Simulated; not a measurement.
# KCl, PBE: a self-consistent calculation at fixed positions

Program: an electronic-structure code (development build), plane waves with its own PAW datasets. The cell is a slab in vacuum. It was generated, and needn't be a real material.

## Input

Lengths are in Å, energies in eV and positions fractional. Keys for the starting density, mixing and convergence are left out.

```yaml
crystal:
  lattice:
    - [4.508744, 0.0, 0.0]
    - [2.295389, 3.869678, 0.0]
    - [0.0, 0.0, 11.161147]
  atoms:
    - { symbol: K, position: [0.135474, 0.979363, 0.10107] }
    - { symbol: Cl, position: [0.647706, 0.814505, 0.218465] }
kpoints:
  mp_grid: { grid: [5, 5, 1], shift: [0.0, 0.5, 0.0] }
magnetization:
  spin_polarized: false
scf:
  occupations: { method: fermi_dirac }
  lower_state_search: "off"
hamiltonian:
  pseudopotentials: { kind: paw }
  xc: pbe
basis:
  ecutwfc: 420
```

## Result

- Free energy: -2619.7226 eV per cell, -1309.8613 eV per atom (its zero depends on the PAW datasets)
- Energy extrapolated to zero smearing: -2619.7226 eV per cell
- Valence electrons: 16
- k-points at the start of the run: 13
- Spin: not polarised

Electrons near each atom are the smooth valence density's integral over a sphere (radii in Å: K 1.40, Cl 1.28). The spheres may overlap, only waves up to 11 Å⁻¹ are summed, and the values aren't ionic charges.

| Atom | Electrons |
|---|---|
| K 1 | 7.96 |
| Cl 2 | 6.26 |

Long-wave Fourier components of the smooth valence density, as its integral over the cell times exp(-iG·r), in electrons:

| h k l | d, Å | Re | Im |
|---|---|---|---|
| 0 0 1 | 11.161 | 7.96 | -11.8 |
| 0 0 2 | 5.581 | -3.39 | -9.32 |
| 1 1 0 | 3.914 | -0.10 | -5.20 |
| 1 0 0 | 3.878 | 1.16 | -0.71 |
| 0 1 0 | 3.870 | 7.97 | 5.20 |
| 0 0 3 | 3.720 | -4.61 | -1.99 |
| 1 1 1 | 3.693 | -0.69 | -1.66 |
| 1 1 -1 | 3.693 | 6.05 | -5.12 |
| 1 0 1 | 3.663 | 3.55 | -2.42 |
| 1 0 -1 | 3.663 | 1.65 | -3.17 |
| 0 1 1 | 3.656 | 9.66 | -3.73 |
| 0 1 -1 | 3.656 | 0.60 | 6.70 |
| 1 1 2 | 3.204 | 0.93 | -2.56 |
| 1 1 -2 | 3.204 | 8.45 | 2.07 |

This state isn't known to be the ground state.
